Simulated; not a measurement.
# La2NiO4, PBE with spin-orbit coupling: a self-consistent calculation at fixed positions

Program: an electronic-structure code (development build), plane waves with its own PAW datasets. The cell matches entry 2002192 of the Crystallography Open Database, at 0.974 times its volume per atom.

## Input

Lengths are in Å, energies in eV and positions fractional. Keys for the starting density, mixing and convergence are left out.

```yaml
crystal:
  lattice:
    - [-1.91749303, 1.91749303, 6.26741194]
    - [1.91749303, -1.91749303, 6.26741194]
    - [1.91749303, 1.91749303, -6.26741194]
  atoms:
    - { symbol: La, position: [0.3614, 0.3614, 0.0] }
    - { symbol: La, position: [0.6386, 0.6386, 0.0] }
    - { symbol: Ni, position: [0.0, 0.0, 0.0], spin: 2, spin_axis: [0.28079, 0.28079, -0.91778] }
    - { symbol: O, position: [0.5, 0.0, 0.5] }
    - { symbol: O, position: [0.0, 0.5, 0.5] }
    - { symbol: O, position: [0.177, 0.177, 0.0] }
    - { symbol: O, position: [0.823, 0.823, 0.0] }
kpoints:
  mp_grid: { grid: [5, 5, 7], shift: [0.5, 0.5, 0.0] }
magnetization:
  noncollinear: true
  spin_orbit: true
scf:
  occupations: { method: fermi_dirac }
hamiltonian:
  pseudopotentials: { kind: paw_fr }
  xc: pbe
basis:
  ecutwfc: 420
```

## Result

- Free energy: -20628.6815 eV per cell, -2946.9545 eV per atom (its zero depends on the PAW datasets)
- Energy extrapolated to zero smearing: -20628.6535 eV per cell
- Valence electrons: 64
- k-points at the start of the run: 54
- Spin: spinor wavefunctions
- Total spin moment of the cell: about (0.1, 0.1, -1.0) μB

Electrons near each atom are the smooth valence density's integral over a sphere (radii in Å: La 1.40, Ni 1.38, O 0.95). The spheres may overlap, only waves up to 11 Å⁻¹ are summed, and the values aren't ionic charges. The spin moments are the program's own, under a smooth weight round each atom that overlaps its neighbours', so an atom can show some of a neighbour's spin and they needn't add up to the total.

| Atom | Electrons | Spin moment (x, y, z), μB |
|---|---|---|
| La 1 | 8.27 | 0.00, 0.00, 0.00 |
| La 2 | 8.27 | 0.00, 0.00, 0.00 |
| Ni 3 | 18.39 | 0.04, 0.04, -0.81 |
| O 4 | 5.74 | 0.01, 0.01, -0.09 |
| O 5 | 5.74 | 0.01, 0.01, -0.09 |
| O 6 | 5.63 | 0.00, 0.00, -0.08 |
| O 7 | 5.63 | 0.00, 0.00, -0.08 |

Long-wave Fourier components of the smooth valence density, as its integral over the cell times exp(-iG·r), in electrons:

| h k l | d, Å | Re | Im |
|---|---|---|---|
| 1 1 -1 | 6.267 | 18.3 | 0.00 |
| 0 1 0 | 3.667 | 12.1 | 0.00 |
| 0 1 -1 | 3.667 | 12.1 | 0.00 |
| 1 0 0 | 3.667 | 12.1 | 0.00 |
| 1 0 -1 | 3.667 | 12.1 | 0.00 |
| 2 2 -2 | 3.134 | 12.5 | 0.00 |
| 1 2 -2 | 2.825 | 10.9 | 0.00 |
| 1 2 -1 | 2.825 | 10.9 | 0.00 |
| 2 1 -2 | 2.825 | 10.9 | 0.00 |
| 2 1 -1 | 2.825 | 10.9 | 0.00 |
| 0 0 1 | 2.712 | 19.7 | 0.00 |
| 1 -1 0 | 2.712 | 19.7 | 0.00 |
| 0 2 -1 | 2.489 | -1.35 | 0.00 |
| 1 1 0 | 2.489 | -1.35 | 0.00 |

This state isn't known to be the ground state.
